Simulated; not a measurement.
# F4B4Sn4, a composed functional: a self-consistent calculation at fixed positions

Program: an electronic-structure code (development build), plane waves with its own PAW datasets. The cell is a known structure type with other elements put in, at an estimated volume. It was generated, and needn't be a real material.

## Input

Lengths are in Å, energies in eV and positions fractional. Keys for the starting density, mixing and convergence are left out.

```yaml
crystal:
  lattice:
    - [5.450599, 0.0, 0.0]
    - [0.0, 3.883752, 0.0]
    - [0.0, 0.0, 9.01849]
  atoms:
    - { symbol: F, position: [0.4027, 0.25, 0.5195] }
    - { symbol: F, position: [0.0973, 0.75, 0.0195] }
    - { symbol: F, position: [0.9027, 0.25, 0.9805] }
    - { symbol: F, position: [0.5973, 0.75, 0.4805] }
    - { symbol: B, position: [0.3947, 0.25, 0.8638] }
    - { symbol: B, position: [0.1053, 0.75, 0.3638] }
    - { symbol: B, position: [0.8947, 0.25, 0.6362] }
    - { symbol: B, position: [0.6053, 0.75, 0.1362] }
    - { symbol: Sn, position: [0.2122, 0.25, 0.0861] }
    - { symbol: Sn, position: [0.2878, 0.75, 0.5861] }
    - { symbol: Sn, position: [0.7122, 0.25, 0.4139] }
    - { symbol: Sn, position: [0.7878, 0.75, 0.9139] }
kpoints:
  mp_grid: { grid: [4, 5, 2], shift: [0.0, 0.0, 0.0] }
magnetization:
  spin_polarized: false
scf:
  occupations: { method: fermi_dirac }
  lower_state_search: "off"
hamiltonian:
  pseudopotentials: { kind: paw }
  xc: { exchange: { slater: 0.54, rpbe: 0.46 }, correlation: pbe }
basis:
  ecutwfc: 420
```

## Result

- Free energy: -27447.8476 eV per cell, -2287.3206 eV per atom (its zero depends on the PAW datasets)
- Energy extrapolated to zero smearing: -27447.7500 eV per cell
- Valence electrons: 96
- k-points at the start of the run: 18
- Spin: not polarised

Electrons near each atom are the smooth valence density's integral over a sphere (radii in Å: F 0.96, B 1.15, Sn 1.40). The spheres may overlap, only waves up to 11 Å⁻¹ are summed, and the values aren't ionic charges.

| Atom | Electrons |
|---|---|
| F 1 | 6.84 |
| F 2 | 6.84 |
| F 3 | 6.84 |
| F 4 | 6.84 |
| B 5 | 2.20 |
| B 6 | 2.20 |
| B 7 | 2.20 |
| B 8 | 2.20 |
| Sn 9 | 12.52 |
| Sn 10 | 12.52 |
| Sn 11 | 12.52 |
| Sn 12 | 12.52 |

Long-wave Fourier components of the smooth valence density, as its integral over the cell times exp(-iG·r), in electrons:

| h k l | d, Å | Re | Im |
|---|---|---|---|
| 1 0 1 | 4.665 | 24.4 | 0.00 |
| 1 0 -1 | 4.665 | 24.4 | 0.00 |
| 0 0 2 | 4.509 | 42.4 | 0.00 |
| 0 1 1 | 3.567 | -11.4 | 0.00 |
| 0 1 -1 | 3.567 | 11.4 | 0.00 |
| 1 0 2 | 3.474 | -30.5 | 0.00 |
| 1 0 -2 | 3.474 | 30.5 | 0.00 |
| 1 1 1 | 2.985 | -16.7 | 0.00 |
| 1 1 -1 | 2.985 | -16.7 | 0.00 |
| 1 -1 1 | 2.985 | 16.7 | 0.00 |
| 1 -1 -1 | 2.985 | 16.7 | 0.00 |
| 2 0 0 | 2.725 | -18.7 | 0.00 |
| 1 0 3 | 2.632 | 17.3 | 0.00 |
| 1 0 -3 | 2.632 | 17.3 | 0.00 |

This state isn't known to be the ground state.
